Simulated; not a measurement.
# Li2Gd2Tl4, PBE +U: a self-consistent calculation at fixed positions

Program: an electronic-structure code (development build), plane waves with its own PAW datasets. The cell is a known structure type with other elements put in, at an estimated volume. It was generated, and needn't be a real material.

## Input

Lengths are in Å, energies in eV and positions fractional. Keys for the starting density, mixing and convergence are left out.

```yaml
crystal:
  lattice:
    - [0.0, 5.52253227, 0.0]
    - [5.52253227, 0.0, 0.0]
    - [2.76126614, 2.76126614, -6.37215247]
  atoms:
    - { symbol: Li, position: [0.5, 0.5, 0.0] }
    - { symbol: Li, position: [0.25, 0.75, 0.5] }
    - { symbol: Gd, position: [0.0, 0.0, 0.0], spin: 7.0 }
    - { symbol: Gd, position: [0.75, 0.25, 0.5], spin: -7.0 }
    - { symbol: Tl, position: [0.2234, 0.2234, 0.5532] }
    - { symbol: Tl, position: [0.9734, 0.4734, 0.0532] }
    - { symbol: Tl, position: [0.5266, 0.0266, 0.9468] }
    - { symbol: Tl, position: [0.7766, 0.7766, 0.4468] }
kpoints:
  mp_grid: { grid: [4, 4, 3], shift: [0.0, 0.0, 0.0] }
magnetization:
  spin_polarized: true
scf:
  occupations: { method: fermi_dirac, width: 0.0102 }
hamiltonian:
  pseudopotentials: { kind: paw }
  xc: pbe
  hubbard:
    projectors: all-electron-ortho-atomic
    sites: [{ species: Gd, l: f, u_eff: 5.88 }]
basis:
  ecutwfc: 420
```

## Result

- Free energy: -64847.1606 eV per cell, -8105.8951 eV per atom (its zero depends on the PAW datasets)
- Energy extrapolated to zero smearing: -64847.1594 eV per cell
- Valence electrons: 94
- k-points at the start of the run: 17
- Spin: collinear
- Total spin moment of the cell: about 0.0 μB

Electrons near each atom are the smooth valence density's integral over a sphere (radii in Å: Li 1.40, Gd 1.40, Tl 1.40). The spheres may overlap, only waves up to 11 Å⁻¹ are summed, and the values aren't ionic charges. The spin moments are the program's own, from other spheres that don't overlap.

| Atom | Electrons | Spin moment, μB |
|---|---|---|
| Li 1 | 2.62 | 0.00 |
| Li 2 | 2.62 | 0.00 |
| Gd 3 | 16.05 | 7.16 |
| Gd 4 | 16.05 | -7.16 |
| Tl 5 | 11.52 | -0.01 |
| Tl 6 | 11.52 | 0.01 |
| Tl 7 | 11.52 | 0.01 |
| Tl 8 | 11.52 | -0.01 |

Long-wave Fourier components of the smooth valence density, as its integral over the cell times exp(-iG·r), in electrons:

| h k l | d, Å | Re | Im |
|---|---|---|---|
| 0 1 1 | 5.067 | 15.4 | 15.4 |
| 1 0 1 | 5.067 | 15.4 | -15.4 |
| 0 1 0 | 5.067 | 15.4 | -15.4 |
| 1 0 0 | 5.067 | 15.4 | 15.4 |
| 0 1 2 | 3.367 | 2.01 | -2.01 |
| 0 1 -1 | 3.367 | 2.01 | 2.01 |
| 1 0 2 | 3.367 | 2.01 | 2.01 |
| 1 0 -1 | 3.367 | 2.01 | -2.01 |
| 1 1 0 | 3.329 | -2.43 | 0.00 |
| 1 1 2 | 3.329 | -2.45 | 0.00 |
| 1 -1 1 | 3.329 | -2.43 | 0.00 |
| 1 -1 -1 | 3.329 | -2.43 | 0.00 |
| 0 0 2 | 3.186 | 48.5 | 0.00 |
| 0 2 1 | 2.761 | 47.4 | 0.00 |

This state isn't known to be the ground state.
